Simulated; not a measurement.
# Zn3Sn4, PBE: a self-consistent calculation at fixed positions

Program: an electronic-structure code (development build), plane waves with its own PAW datasets. The cell is a known structure type with other elements put in, then strained and with its atoms displaced. It was generated, and needn't be a real material.

## Input

Lengths are in Å, energies in eV and positions fractional. Keys for the starting density, mixing and convergence are left out.

```yaml
crystal:
  lattice:
    - [0.698631, -3.749653, -0.028344]
    - [0.022904, 1.907671, -3.496208]
    - [11.81881, -0.121112, -0.150852]
  atoms:
    - { symbol: Zn, position: [0.97491, 0.985008, 0.99841] }
    - { symbol: Sn, position: [0.755668, 0.868118, 0.449236] }
    - { symbol: Sn, position: [0.269206, 0.093293, 0.576327] }
    - { symbol: Sn, position: [0.466983, 0.747345, 0.853154] }
    - { symbol: Sn, position: [0.58387, 0.239036, 0.137205] }
    - { symbol: Zn, position: [0.102091, 0.513371, 0.269269] }
    - { symbol: Zn, position: [0.815227, 0.398047, 0.726766] }
kpoints:
  mp_grid: { grid: [6, 5, 2], shift: [0.0, 0.0, 0.5] }
magnetization:
  spin_polarized: false
scf:
  occupations: { method: fermi_dirac }
  lower_state_search: "off"
hamiltonian:
  pseudopotentials: { kind: paw }
  xc: pbe
basis:
  ecutwfc: 420
```

## Result

- Free energy: -34051.5976 eV per cell, -4864.5139 eV per atom (its zero depends on the PAW datasets)
- Energy extrapolated to zero smearing: -34051.5401 eV per cell
- Valence electrons: 92
- k-points at the start of the run: 30
- Spin: not polarised

Electrons near each atom are the smooth valence density's integral over a sphere (radii in Å: Zn 1.40, Sn 1.40). The spheres may overlap, only waves up to 11 Å⁻¹ are summed, and the values aren't ionic charges.

| Atom | Electrons |
|---|---|
| Zn 1 | 11.30 |
| Sn 2 | 12.40 |
| Sn 3 | 12.45 |
| Sn 4 | 12.31 |
| Sn 5 | 12.28 |
| Zn 6 | 11.17 |
| Zn 7 | 11.31 |

Long-wave Fourier components of the smooth valence density, as its integral over the cell times exp(-iG·r), in electrons:

| h k l | d, Å | Re | Im |
|---|---|---|---|
| 0 0 1 | 11.518 | 0.76 | 2.56 |
| 0 0 2 | 5.759 | 1.28 | -3.23 |
| 0 0 3 | 3.839 | -7.46 | 0.67 |
| 0 1 0 | 3.506 | 7.08 | -2.13 |
| 0 1 1 | 3.468 | -4.75 | 2.07 |
| 1 0 1 | 3.373 | -3.83 | -3.13 |
| 1 -1 0 | 3.309 | -2.29 | 0.03 |
| 1 0 0 | 3.294 | 2.40 | 6.91 |
| 1 -1 1 | 3.282 | -1.19 | 4.76 |
| 0 1 -1 | 3.249 | 2.44 | -3.46 |
| 1 0 2 | 3.184 | -1.06 | 1.69 |
| 0 1 2 | 3.163 | 6.48 | 3.41 |
| 1 -1 -1 | 3.087 | -4.97 | 0.59 |
| 1 -1 2 | 3.023 | 4.80 | 3.47 |

This state isn't known to be the ground state.
